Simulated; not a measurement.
# Cu2As2Mn2, PBE: a self-consistent calculation at fixed positions

Program: an electronic-structure code (development build), plane waves with its own PAW datasets. The cell is a known structure type with other elements put in, at an estimated volume. It was generated, and needn't be a real material.

## Input

Lengths are in Å, energies in eV and positions fractional. Keys for the starting density, mixing and convergence are left out.

```yaml
crystal:
  lattice:
    - [3.90887769, 0.0, 0.0]
    - [0.0, 3.90887769, 0.0]
    - [0.0, 0.0, 6.15591416]
  atoms:
    - { symbol: Cu, position: [0.0, 0.0, 0.0], spin: 1, spin_axis: [-0.69854, -0.2838, 0.65688] }
    - { symbol: Cu, position: [0.5, 0.5, 0.0], spin: 1, spin_axis: [0.70331, 0.49865, 0.50667] }
    - { symbol: As, position: [0.5, 0.0, 0.665] }
    - { symbol: As, position: [0.0, 0.5, 0.335] }
    - { symbol: Mn, position: [0.5, 0.0, 0.25], spin: 4.5, spin_axis: [-0.31344, 0.48774, -0.81478] }
    - { symbol: Mn, position: [0.0, 0.5, 0.75], spin: 4.5, spin_axis: [-0.49508, 0.85218, -0.16938] }
kpoints:
  mp_grid: { grid: [5, 5, 3], shift: [0.5, 0.5, 0.0] }
magnetization:
  noncollinear: true
  spin_orbit: false
scf:
  occupations: { method: fermi_dirac, width: 0.0857 }
hamiltonian:
  pseudopotentials: { kind: paw }
  xc: pbe
basis:
  ecutwfc: 420
```

## Result

- Free energy: -30759.1645 eV per cell, -5126.5274 eV per atom (its zero depends on the PAW datasets)
- Energy extrapolated to zero smearing: -30759.1190 eV per cell
- Valence electrons: 98
- k-points at the start of the run: 27
- Spin: spinor wavefunctions
- Total spin moment of the cell: about (-3.3, 5.5, -3.9) μB

Electrons near each atom are the smooth valence density's integral over a sphere (radii in Å: Cu 1.40, As 1.40, Mn 1.40). The spheres may overlap, only waves up to 11 Å⁻¹ are summed, and the values aren't ionic charges. The spin moments are the program's own, under a smooth weight round each atom that overlaps its neighbours', so an atom can show some of a neighbour's spin and they needn't add up to the total.

| Atom | Electrons | Spin moment (x, y, z), μB |
|---|---|---|
| Cu 1 | 18.71 | -0.08, 0.14, -0.10 |
| Cu 2 | 18.71 | -0.08, 0.14, -0.10 |
| As 3 | 13.94 | 0.02, -0.03, 0.02 |
| As 4 | 13.94 | 0.02, -0.03, 0.02 |
| Mn 5 | 14.35 | -1.46, 2.43, -1.75 |
| Mn 6 | 14.35 | -1.47, 2.44, -1.74 |

Long-wave Fourier components of the smooth valence density, as its integral over the cell times exp(-iG·r), in electrons:

| h k l | d, Å | Re | Im |
|---|---|---|---|
| 0 0 1 | 6.156 | 21.7 | 0.00 |
| 0 1 1 | 3.300 | 0.00 | -3.58 |
| 0 1 -1 | 3.300 | 0.00 | 3.58 |
| 1 0 1 | 3.300 | 0.00 | 3.58 |
| 1 0 -1 | 3.300 | 0.00 | -3.58 |
| 0 0 2 | 3.078 | -1.39 | 0.00 |
| 1 1 0 | 2.764 | -10.6 | 0.00 |
| 1 -1 0 | 2.764 | -10.6 | 0.00 |
| 1 1 1 | 2.522 | 35.5 | 0.00 |
| 1 1 -1 | 2.522 | 35.5 | 0.00 |
| 1 -1 1 | 2.522 | 35.5 | 0.00 |
| 1 -1 -1 | 2.522 | 35.5 | 0.00 |
| 0 1 2 | 2.418 | 0.00 | -15.0 |
| 0 1 -2 | 2.418 | 0.00 | 15.0 |

This state isn't known to be the ground state.
